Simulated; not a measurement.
# Ba2AgWO6, PBE +U: a self-consistent calculation at fixed positions

Program: an electronic-structure code (development build), plane waves with its own PAW datasets. The cell is a known structure type with other elements put in, then strained and with its atoms displaced. It was generated, and needn't be a real material.

## Input

Lengths are in Å, energies in eV and positions fractional. Keys for the starting density, mixing and convergence are left out.

```yaml
crystal:
  lattice:
    - [0.005855, 5.76483, 0.007483]
    - [5.761494, 0.005855, 0.009447]
    - [2.876343, 2.879535, -4.485104]
  atoms:
    - { symbol: Ba, position: [0.746312, 0.247708, 0.502647] }
    - { symbol: Ba, position: [0.255395, 0.752394, 0.489367] }
    - { symbol: Ag, position: [0.995393, 0.004925, 0.005175] }
    - { symbol: W, position: [0.526167, 0.513665, 0.986227] }
    - { symbol: O, position: [0.233529, 0.274778, 0.01152] }
    - { symbol: O, position: [0.277926, 0.764095, 0.001484] }
    - { symbol: O, position: [0.752404, 0.740293, 0.004033] }
    - { symbol: O, position: [0.732447, 0.232622, 0.000566] }
    - { symbol: O, position: [0.300194, 0.283061, 0.432468] }
    - { symbol: O, position: [0.722953, 0.724283, 0.54208] }
kpoints:
  mp_grid: { grid: [4, 4, 4], shift: [0.0, 0.5, 0.0] }
magnetization:
  spin_polarized: false
scf:
  occupations: { method: fermi_dirac }
hamiltonian:
  pseudopotentials: { kind: paw }
  xc: pbe
  hubbard:
    projectors: all-electron-ortho-atomic
    sites: [{ species: W, l: d, u_eff: 1.86 }]
    double_counting: amf
basis:
  ecutwfc: 420
```

## Result

- Free energy: -33284.6916 eV per cell, -3328.4692 eV per atom (its zero depends on the PAW datasets)
- Energy extrapolated to zero smearing: -33284.6543 eV per cell
- Valence electrons: 89
- k-points at the start of the run: 32
- Spin: not polarised

Electrons near each atom are the smooth valence density's integral over a sphere (radii in Å: Ba 1.40, Ag 1.40, W 1.40, O 0.95). The spheres may overlap, only waves up to 11 Å⁻¹ are summed, and the values aren't ionic charges.

| Atom | Electrons |
|---|---|
| Ba 1 | 7.35 |
| Ba 2 | 7.35 |
| Ag 3 | 18.31 |
| W 4 | 12.85 |
| O 5 | 5.63 |
| O 6 | 5.64 |
| O 7 | 5.70 |
| O 8 | 5.69 |
| O 9 | 5.65 |
| O 10 | 5.65 |

Eigenvalues of the Hubbard occupation matrices (for one spin):

- W 4 5d: 0.38 0.38 0.38 0.40 0.41

Long-wave Fourier components of the smooth valence density, as its integral over the cell times exp(-iG·r), in electrons:

| h k l | d, Å | Re | Im |
|---|---|---|---|
| 1 0 0 | 4.858 | 1.78 | 2.31 |
| 0 1 0 | 4.857 | 3.66 | 0.45 |
| 1 0 1 | 4.847 | 3.12 | 0.73 |
| 0 1 1 | 4.843 | 3.80 | -0.96 |
| 0 0 1 | 4.494 | 24.9 | -1.35 |
| 1 1 1 | 4.079 | 23.6 | -2.17 |
| 1 -1 0 | 4.071 | 23.8 | 1.09 |
| 1 1 0 | 3.027 | 18.0 | -1.23 |
| 1 -1 1 | 3.018 | 17.8 | 1.11 |
| 1 -1 -1 | 3.016 | 17.9 | 2.44 |
| 1 1 2 | 3.014 | 17.6 | -1.05 |
| 2 0 1 | 2.882 | 16.8 | -1.57 |
| 0 2 1 | 2.881 | 17.1 | -0.18 |
| 0 1 -1 | 2.661 | 9.30 | 0.68 |

This state isn't known to be the ground state.
